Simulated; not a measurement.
# AuZr, PBE0: a self-consistent calculation at fixed positions

Program: an electronic-structure code (development build), plane waves with its own PAW datasets. The cell is a known structure type with other elements put in, then strained and with its atoms displaced. It was generated, and needn't be a real material.

## Input

Lengths are in Å, energies in eV and positions fractional. Keys for the starting density, mixing and convergence are left out.

```yaml
crystal:
  lattice:
    - [3.337614, -0.076745, 0.018933]
    - [-0.076745, 3.241851, -0.020097]
    - [0.018933, -0.020097, 3.325093]
  atoms:
    - { symbol: Au, position: [0.495733, 0.495195, 0.496841] }
    - { symbol: Zr, position: [0.99313, 0.000976, 0.018911] }
kpoints:
  mp_grid: { grid: [4, 4, 4], shift: [0, 0, 0] }
magnetization:
  spin_polarized: false
scf:
  occupations: { method: fermi_dirac }
hamiltonian:
  pseudopotentials: { kind: paw }
  xc: pbe0
basis:
  ecutwfc: 420
```

## Result

The hybrid ran on the mesh above. Its free energy and density were then corrected to a 5×6×5 mesh, by adding the change that a PBE run showed between the two meshes.

- Free energy: -17335.7028 eV per cell, -8667.8514 eV per atom (its zero depends on the PAW datasets)
- Valence electrons: 31
- k-points at the start of the run: 36
- Spin: not polarised

Electrons near each atom are the smooth valence density's integral over a sphere (radii in Å: Au 1.40, Zr 1.40). The spheres may overlap, only waves up to 11 Å⁻¹ are summed, and the values aren't ionic charges.

| Atom | Electrons |
|---|---|
| Au 1 | 18.18 |
| Zr 2 | 10.08 |

Long-wave Fourier components of the smooth valence density, as its integral over the cell times exp(-iG·r), in electrons:

| h k l | d, Å | Re | Im |
|---|---|---|---|
| 1 0 0 | 3.335 | -6.17 | -0.06 |
| 0 0 1 | 3.325 | -6.22 | -1.05 |
| 0 1 0 | 3.239 | -6.13 | -0.42 |
| 1 -1 0 | 2.379 | 13.3 | 0.18 |
| 1 0 1 | 2.368 | 13.2 | 0.11 |
| 1 0 -1 | 2.342 | 13.0 | 0.72 |
| 0 1 -1 | 2.334 | 13.0 | 0.56 |
| 0 1 1 | 2.306 | 12.7 | -0.06 |
| 1 1 0 | 2.271 | 12.5 | 0.63 |
| 1 -1 1 | 1.950 | -3.66 | -0.32 |
| 1 -1 -1 | 1.920 | -3.58 | 0.64 |
| 1 1 -1 | 1.876 | -3.42 | 0.20 |
| 1 1 1 | 1.875 | -3.40 | -0.70 |
| 2 0 0 | 1.667 | 6.91 | 0.44 |

This state isn't known to be the ground state.
